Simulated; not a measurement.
# P2K4Be, PBE: a self-consistent calculation at fixed positions

Program: an electronic-structure code (development build), plane waves with its own PAW datasets. The cell is strained, with displaced atoms. It was generated, and needn't be a real material.

## Input

Lengths are in Å, energies in eV and positions fractional. Keys for the starting density, mixing and convergence are left out.

```yaml
crystal:
  lattice:
    - [5.641919, -0.000552, -0.013213]
    - [-2.821437, 4.855852, 0.008022]
    - [-0.01949, -3.234597, 8.438666]
  atoms:
    - { symbol: P, position: [0.113484, 0.159588, 0.235047] }
    - { symbol: P, position: [0.911706, 0.81871, 0.77085] }
    - { symbol: K, position: [0.396875, 0.754182, 0.14563] }
    - { symbol: K, position: [0.626215, 0.273807, 0.870118] }
    - { symbol: K, position: [0.203313, 0.443549, 0.634884] }
    - { symbol: K, position: [0.808459, 0.596688, 0.380018] }
    - { symbol: Be, position: [0.013396, 0.989113, 0.993239] }
kpoints:
  mp_grid: { grid: [4, 4, 2], shift: [0.5, 0.5, 0.5] }
magnetization:
  spin_polarized: false
scf:
  occupations: { method: fermi_dirac }
  lower_state_search: "off"
hamiltonian:
  pseudopotentials: { kind: paw }
  xc: pbe
basis:
  ecutwfc: 420
```

## Result

- Free energy: -7757.8261 eV per cell, -1108.2609 eV per atom (its zero depends on the PAW datasets)
- Energy extrapolated to zero smearing: -7757.8260 eV per cell
- Valence electrons: 48
- k-points at the start of the run: 16
- Spin: not polarised

Electrons near each atom are the smooth valence density's integral over a sphere (radii in Å: P 1.39, K 1.40, Be 1.31). The spheres may overlap, only waves up to 11 Å⁻¹ are summed, and the values aren't ionic charges.

| Atom | Electrons |
|---|---|
| P 1 | 4.41 |
| P 2 | 4.53 |
| K 3 | 7.84 |
| K 4 | 7.85 |
| K 5 | 7.83 |
| K 6 | 7.83 |
| Be 7 | 2.26 |

Long-wave Fourier components of the smooth valence density, as its integral over the cell times exp(-iG·r), in electrons:

| h k l | d, Å | Re | Im |
|---|---|---|---|
| 0 0 1 | 8.440 | 2.02 | 0.03 |
| 1 -1 0 | 4.795 | 1.54 | -1.14 |
| 1 0 0 | 4.787 | 1.36 | 0.01 |
| 0 1 -1 | 4.768 | 1.02 | 0.73 |
| 1 0 -1 | 4.558 | -5.97 | -0.56 |
| 1 -1 1 | 4.546 | -3.38 | -1.26 |
| 0 1 0 | 4.534 | -8.03 | 1.87 |
| 0 0 2 | 4.220 | -7.92 | 0.58 |
| 1 -1 -1 | 3.872 | -5.85 | 0.26 |
| 1 0 1 | 3.857 | -8.47 | 1.29 |
| 0 1 -2 | 3.852 | -6.59 | -0.54 |
| 1 0 -2 | 3.520 | 17.1 | 0.82 |
| 1 -1 2 | 3.506 | 18.2 | -0.22 |
| 0 1 1 | 3.506 | 15.6 | -3.08 |

This state isn't known to be the ground state.
